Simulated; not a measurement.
# Si2Co2Nd, r2SCAN +U with spin-orbit coupling: a self-consistent calculation at fixed positions

Program: an electronic-structure code (development build), plane waves with its own PAW datasets. The cell is a known structure type with other elements put in, at an estimated volume. It was generated, and needn't be a real material.

## Input

Lengths are in Å, energies in eV and positions fractional. Keys for the starting density, mixing and convergence are left out.

```yaml
crystal:
  lattice:
    - [0.0, 4.074589, 0.0]
    - [4.074589, 0.0, 0.0]
    - [2.037295, 2.037295, -4.833724]
  atoms:
    - { symbol: Si, position: [0.375, 0.375, 0.25] }
    - { symbol: Si, position: [0.625, 0.625, 0.75] }
    - { symbol: Co, position: [0.75, 0.25, 0.5] }
    - { symbol: Co, position: [0.25, 0.75, 0.5] }
    - { symbol: Nd, position: [0.0, 0.0, 0.0] }
kpoints:
  mp_grid: { grid: [5, 5, 4], shift: [0.0, 0.0, 0.5] }
magnetization:
  noncollinear: true
  spin_orbit: true
scf:
  occupations: { method: fermi_dirac, width: 0.0119 }
hamiltonian:
  pseudopotentials: { kind: paw_fr }
  xc: r2scan
  hubbard:
    projectors: all-electron-ortho-atomic
    sites: [{ species: Nd, l: f, u_eff: 7.43 }]
basis:
  ecutwfc: 500
```

## Result

- Free energy: -18865.2383 eV per cell, -3773.0477 eV per atom (its zero depends on the PAW datasets)
- Energy extrapolated to zero smearing: -18865.2371 eV per cell
- Valence electrons: 56
- k-points at the start of the run: 50 (the crystal's symmetry wasn't imposed)
- Spin: spinor wavefunctions, with every site's spin moment under 0.01 μB

Electrons near each atom are the smooth valence density's integral over a sphere (radii in Å: Si 1.40, Co 1.39, Nd 1.40). The spheres may overlap, only waves up to 11 Å⁻¹ are summed, and the values aren't ionic charges.

| Atom | Electrons |
|---|---|
| Si 1 | 3.63 |
| Si 2 | 3.63 |
| Co 3 | 16.84 |
| Co 4 | 16.84 |
| Nd 5 | 11.60 |

Eigenvalues of the Hubbard occupation matrices (spin and orbital together):

- Nd 5 4f: 0.00 0.00 0.00 0.00 0.00 0.00 0.00 0.00 0.00 0.00 0.69 0.69 0.99 0.99

Long-wave Fourier components of the smooth valence density, as its integral over the cell times exp(-iG·r), in electrons:

| h k l | d, Å | Re | Im |
|---|---|---|---|
| 0 0 1 | 4.834 | -19.9 | 0.00 |
| 0 1 1 | 3.755 | 5.84 | 0.00 |
| 1 0 1 | 3.755 | 5.83 | 0.00 |
| 0 1 0 | 3.755 | 5.85 | 0.00 |
| 1 0 0 | 3.755 | 5.83 | 0.00 |
| 1 -1 0 | 2.881 | -16.7 | 0.00 |
| 1 1 1 | 2.881 | -16.7 | 0.00 |
| 0 1 2 | 2.528 | 5.96 | 0.00 |
| 1 0 2 | 2.528 | 5.93 | 0.00 |
| 0 1 -1 | 2.527 | 5.98 | 0.00 |
| 1 0 -1 | 2.527 | 5.93 | 0.00 |
| 1 1 2 | 2.475 | 27.5 | 0.00 |
| 1 -1 1 | 2.475 | 27.5 | 0.00 |
| 1 -1 -1 | 2.475 | 27.5 | 0.00 |

A later search on this cell and these settings reached a lower state, so the state above isn't the ground state. An open f shell has many self-consistent states, and a run often ends in a higher one.
